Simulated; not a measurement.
# Sb2Pd5, r2SCAN: a self-consistent calculation at fixed positions

Program: an electronic-structure code (development build), plane waves with its own PAW datasets. The cell is a known structure type with other elements put in, at an estimated volume. It was generated, and needn't be a real material.

## Input

Lengths are in Å, energies in eV and positions fractional. Keys for the starting density, mixing and convergence are left out.

```yaml
crystal:
  lattice:
    - [2.48303416, 4.30074158, 0.0]
    - [-2.48303416, 4.30074158, 0.0]
    - [0.0, -2.86716139, 6.92525635]
  atoms:
    - { symbol: Sb, position: [0.0727, 0.0727, 0.2181] }
    - { symbol: Sb, position: [0.9273, 0.9273, 0.7819] }
    - { symbol: Pd, position: [0.5, 0.5, 0.5] }
    - { symbol: Pd, position: [0.21, 0.21, 0.63] }
    - { symbol: Pd, position: [0.79, 0.79, 0.37] }
    - { symbol: Pd, position: [0.352, 0.352, 0.056] }
    - { symbol: Pd, position: [0.648, 0.648, 0.944] }
kpoints:
  mp_grid: { grid: [4, 4, 3], shift: [0.5, 0.5, 0.0] }
magnetization:
  spin_polarized: false
scf:
  occupations: { method: fermi_dirac }
  lower_state_search: "off"
hamiltonian:
  pseudopotentials: { kind: paw }
  xc: r2scan
basis:
  ecutwfc: 500
```

## Result

- Free energy: -47926.7645 eV per cell, -6846.6806 eV per atom (its zero depends on the PAW datasets)
- Energy extrapolated to zero smearing: -47926.6900 eV per cell
- Valence electrons: 120
- k-points at the start of the run: 16
- Spin: not polarised

Electrons near each atom are the smooth valence density's integral over a sphere (radii in Å: Sb 1.40, Pd 1.40). The spheres may overlap, only waves up to 11 Å⁻¹ are summed, and the values aren't ionic charges.

| Atom | Electrons |
|---|---|
| Sb 1 | 12.89 |
| Sb 2 | 12.89 |
| Pd 3 | 17.02 |
| Pd 4 | 17.08 |
| Pd 5 | 17.08 |
| Pd 6 | 17.06 |
| Pd 7 | 17.06 |

Long-wave Fourier components of the smooth valence density, as its integral over the cell times exp(-iG·r), in electrons:

| h k l | d, Å | Re | Im |
|---|---|---|---|
| 0 0 1 | 6.925 | -2.84 | 0.00 |
| 1 0 0 | 4.212 | -4.48 | 0.00 |
| 1 1 -1 | 4.212 | -4.48 | 0.00 |
| 0 1 0 | 4.212 | -4.48 | 0.00 |
| 1 0 -1 | 3.974 | -5.32 | 0.00 |
| 0 1 -1 | 3.974 | -5.32 | 0.00 |
| 1 1 0 | 3.974 | -5.32 | 0.00 |
| 0 0 2 | 3.463 | 12.9 | 0.00 |
| 0 1 1 | 3.312 | 0.15 | 0.00 |
| 1 0 1 | 3.312 | 0.15 | 0.00 |
| 1 1 -2 | 3.312 | 0.15 | 0.00 |
| 0 1 -2 | 2.988 | 0.50 | 0.00 |
| 1 0 -2 | 2.988 | 0.50 | 0.00 |
| 1 1 1 | 2.988 | 0.49 | 0.00 |

This state isn't known to be the ground state.
